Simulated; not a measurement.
# Ni2S6TlHgCd, r2SCAN +U: a self-consistent calculation at fixed positions

Program: an electronic-structure code (development build), plane waves with its own PAW datasets. The cell is a stack of two films. It was generated, and needn't be a real material.

## Input

Lengths are in Å, energies in eV and positions fractional. Keys for the starting density, mixing and convergence are left out.

```yaml
crystal:
  lattice:
    - [4.049014, -0.016892, -0.007994]
    - [-2.055243, 7.401825, -0.020907]
    - [-0.026005, -0.044523, 13.238017]
  atoms:
    - { symbol: Ni, position: [0.694193, 0.432919, 0.054689], spin: 2.0 }
    - { symbol: Ni, position: [0.196219, 0.514312, 0.151504], spin: -2.0 }
    - { symbol: S, position: [0.308933, 0.631205, 0.026777] }
    - { symbol: S, position: [0.647874, 0.332229, 0.188171] }
    - { symbol: Tl, position: [0.957088, 0.974066, 0.104415] }
    - { symbol: Hg, position: [0.705222, 0.456613, 0.849346] }
    - { symbol: S, position: [0.434675, 0.437751, 0.358803] }
    - { symbol: S, position: [0.547666, 0.726991, 0.866709] }
    - { symbol: S, position: [0.991231, 0.440782, 0.657911] }
    - { symbol: S, position: [0.266127, 0.184038, 0.896732] }
    - { symbol: Cd, position: [0.194927, 0.969712, 0.510444] }
kpoints:
  mp_grid: { grid: [5, 3, 2], shift: [0.0, 0.0, 0.5] }
magnetization:
  spin_polarized: true
scf:
  occupations: { method: fermi_dirac }
hamiltonian:
  pseudopotentials: { kind: paw }
  xc: r2scan
  hubbard:
    projectors: all-electron-ortho-atomic
    sites: [{ species: Ni, l: d, u_eff: 2.4 }]
total_charge: 1
basis:
  ecutwfc: 500
```

## Result

- Free energy: -50672.7347 eV per cell, -4606.6122 eV per atom (its zero depends on the PAW datasets)
- Energy extrapolated to zero smearing: -50672.6249 eV per cell
- Valence electrons: 124
- k-points at the start of the run: 15
- Spin: collinear
- Total spin moment of the cell: about 1.1 μB

Electrons near each atom are the smooth valence density's integral over a sphere (radii in Å: Ni 1.38, S 1.32, Tl 1.40, Hg 1.40, Cd 1.40). The spheres may overlap, only waves up to 11 Å⁻¹ are summed, and the values aren't ionic charges. The spin moments are the program's own, from other spheres that don't overlap.

| Atom | Electrons | Spin moment, μB |
|---|---|---|
| Ni 1 | 17.87 | 0.79 |
| Ni 2 | 17.90 | -0.85 |
| S 3 | 5.69 | -0.05 |
| S 4 | 5.51 | -0.03 |
| Tl 5 | 11.05 | -0.01 |
| Hg 6 | 18.61 | 0.03 |
| S 7 | 4.79 | -0.49 |
| S 8 | 5.11 | -0.02 |
| S 9 | 4.75 | 1.21 |
| S 10 | 5.00 | 0.46 |
| Cd 11 | 18.43 | -0.14 |

Long-wave Fourier components of the smooth valence density, as its integral over the cell times exp(-iG·r), in electrons:

| h k l | d, Å | Re | Im |
|---|---|---|---|
| 0 0 1 | 13.238 | 38.1 | -9.03 |
| 0 1 0 | 7.393 | -35.2 | -9.34 |
| 0 0 2 | 6.619 | 21.5 | -17.4 |
| 0 1 -1 | 6.473 | -40.1 | -9.25 |
| 0 1 1 | 6.436 | -41.3 | -3.87 |
| 0 1 -2 | 4.948 | 18.0 | 3.61 |
| 0 1 2 | 4.915 | 21.1 | 5.68 |
| 0 0 3 | 4.413 | -38.9 | -14.0 |
| 1 -1 0 | 3.913 | 5.83 | -28.1 |
| 1 0 0 | 3.897 | 2.29 | -2.37 |
| 0 1 -3 | 3.800 | -4.00 | -12.4 |
| 0 1 3 | 3.778 | -3.93 | 6.42 |
| 1 -1 -1 | 3.755 | -14.0 | 3.44 |
| 1 -1 1 | 3.751 | 15.6 | 2.65 |

This state isn't known to be the ground state.
